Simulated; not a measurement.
# GdS2Cs, PBEsol: a self-consistent calculation at fixed positions

Program: an electronic-structure code (development build), plane waves with its own PAW datasets. The cell is a known structure type with other elements put in, at an estimated volume. It was generated, and needn't be a real material.

## Input

Lengths are in Å, energies in eV and positions fractional. Keys for the starting density, mixing and convergence are left out.

```yaml
crystal:
  lattice:
    - [4.35784366, 0.0, 0.0]
    - [-2.17892183, 3.77400713, 0.0]
    - [0.0, -2.51600143, 7.21355926]
  atoms:
    - { symbol: Gd, position: [0.0, 0.0, 0.0], spin: 7, spin_axis: [1.0, 0.0, 0.0] }
    - { symbol: S, position: [0.259, 0.518, 0.777] }
    - { symbol: S, position: [0.741, 0.482, 0.223] }
    - { symbol: Cs, position: [0.5, 0.0, 0.5] }
kpoints:
  mp_grid: { grid: [5, 5, 3], shift: [0.0, 0.5, 0.5] }
magnetization:
  noncollinear: true
  spin_orbit: false
  spin_spiral: { q: [0.5, 0.0, 0.0] }
scf:
  occupations: { method: methfessel_paxton, width: 0.0224 }
hamiltonian:
  pseudopotentials: { kind: paw }
  xc: pbesol
basis:
  ecutwfc: 420
```

## Result

- Free energy: -16590.1382 eV per cell, -4147.5345 eV per atom (its zero depends on the PAW datasets)
- Energy extrapolated to zero smearing: -16590.1382 eV per cell
- Valence electrons: 39
- k-points at the start of the run: 38
- Spin: spinor wavefunctions

Electrons near each atom are the smooth valence density's integral over a sphere (radii in Å: Gd 1.40, S 1.32, Cs 1.40). The spheres may overlap, only waves up to 11 Å⁻¹ are summed, and the values aren't ionic charges. The spin moments are the program's own, under a smooth weight round each atom that overlaps its neighbours', so an atom can show some of a neighbour's spin and they needn't add up to the total. Each is in the spiral's frame at its atom.

| Atom | Electrons | Spin moment (x, y, z), μB |
|---|---|---|
| Gd 1 | 15.49 | 6.64, 0.00, 0.00 |
| S 2 | 5.28 | 0.00, 0.00, 0.00 |
| S 3 | 5.28 | 0.00, 0.00, 0.00 |
| Cs 4 | 6.75 | 0.00, 0.00, 0.00 |

Long-wave Fourier components of the smooth valence density, as its integral over the cell times exp(-iG·r), in electrons:

| h k l | d, Å | Re | Im |
|---|---|---|---|
| 0 0 1 | 7.214 | 10.4 | 0.00 |
| 0 1 -1 | 3.718 | 7.34 | 0.00 |
| 1 0 0 | 3.718 | 7.34 | 0.00 |
| 1 -1 0 | 3.718 | 7.34 | 0.00 |
| 0 0 2 | 3.607 | 9.44 | 0.00 |
| 0 1 0 | 3.563 | 8.95 | 0.00 |
| 1 0 -1 | 3.563 | 8.95 | 0.00 |
| 1 -1 1 | 3.563 | 8.95 | 0.00 |
| 0 1 -2 | 3.095 | 19.4 | 0.00 |
| 1 0 1 | 3.095 | 19.4 | 0.00 |
| 1 -1 -1 | 3.095 | 19.4 | 0.00 |
| 0 1 1 | 2.845 | 5.88 | 0.00 |
| 1 0 -2 | 2.845 | 5.88 | 0.00 |
| 1 -1 2 | 2.845 | 5.88 | 0.00 |

This state isn't known to be the ground state.
